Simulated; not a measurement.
# Zr2Sn2O6, r2SCAN +U: a self-consistent calculation at fixed positions

Program: an electronic-structure code (development build), plane waves with its own PAW datasets. The cell is a known structure type with other elements put in, then strained and with its atoms displaced. It was generated, and needn't be a real material.

## Input

Lengths are in Å, energies in eV and positions fractional. Keys for the starting density, mixing and convergence are left out.

```yaml
crystal:
  lattice:
    - [0.003637, -3.078878, 4.45155]
    - [2.519668, -1.687926, -4.415685]
    - [3.280702, 1.693039, 4.423913]
  atoms:
    - { symbol: Zr, position: [0.6241, 0.352031, 0.086839] }
    - { symbol: Zr, position: [0.362143, 0.661268, 0.917529] }
    - { symbol: Sn, position: [0.833964, 0.165694, 0.448879] }
    - { symbol: Sn, position: [0.171233, 0.825453, 0.538726] }
    - { symbol: O, position: [0.035912, 0.565893, 0.761148] }
    - { symbol: O, position: [0.438469, 0.240586, 0.744349] }
    - { symbol: O, position: [0.784921, 0.954353, 0.734602] }
    - { symbol: O, position: [0.965116, 0.431105, 0.22853] }
    - { symbol: O, position: [0.55553, 0.764237, 0.250301] }
    - { symbol: O, position: [0.188692, 0.024118, 0.262422] }
kpoints:
  mp_grid: { grid: [4, 4, 4], shift: [0.0, 0.5, 0.5] }
magnetization:
  spin_polarized: false
scf:
  occupations: { method: fermi_dirac }
  lower_state_search: "off"
hamiltonian:
  pseudopotentials: { kind: paw }
  xc: r2scan
  hubbard:
    projectors: all-electron-ortho-atomic
    sites: [{ species: Zr, l: d, u_eff: 1.32 }]
basis:
  ecutwfc: 500
```

## Result

- Free energy: -23879.4378 eV per cell, -2387.9438 eV per atom (its zero depends on the PAW datasets)
- Energy extrapolated to zero smearing: -23879.3581 eV per cell
- Valence electrons: 88
- k-points at the start of the run: 32
- Spin: not polarised

Electrons near each atom are the smooth valence density's integral over a sphere (radii in Å: Zr 1.40, Sn 1.40, O 0.95). The spheres may overlap, only waves up to 11 Å⁻¹ are summed, and the values aren't ionic charges.

| Atom | Electrons |
|---|---|
| Zr 1 | 10.21 |
| Zr 2 | 10.29 |
| Sn 3 | 12.74 |
| Sn 4 | 12.76 |
| O 5 | 5.86 |
| O 6 | 5.80 |
| O 7 | 5.75 |
| O 8 | 5.84 |
| O 9 | 5.85 |
| O 10 | 5.79 |

Eigenvalues of the Hubbard occupation matrices (for one spin):

- Zr 1 4d: 0.19 0.21 0.21 0.25 0.43
- Zr 2 4d: 0.20 0.22 0.23 0.26 0.35

Long-wave Fourier components of the smooth valence density, as its integral over the cell times exp(-iG·r), in electrons:

| h k l | d, Å | Re | Im |
|---|---|---|---|
| 0 0 1 | 4.876 | -5.85 | -0.97 |
| 1 0 0 | 4.466 | 2.55 | -0.61 |
| 0 1 0 | 4.438 | 2.23 | 1.25 |
| 1 -1 1 | 4.431 | 5.59 | -0.59 |
| 1 0 1 | 3.953 | -10.6 | -0.89 |
| 1 -1 0 | 3.944 | -15.7 | 0.46 |
| 0 1 -1 | 3.904 | -10.8 | 0.39 |
| 0 1 1 | 2.886 | -19.4 | -0.52 |
| 1 0 -1 | 2.882 | -17.8 | 0.63 |
| 1 -1 2 | 2.866 | -21.9 | -0.93 |
| 2 -1 1 | 2.706 | 11.4 | -0.14 |
| 1 1 0 | 2.696 | 15.4 | 0.23 |
| 1 -2 1 | 2.678 | 11.2 | 0.80 |
| 1 -1 -1 | 2.486 | 2.99 | 0.00 |

This state isn't known to be the ground state.
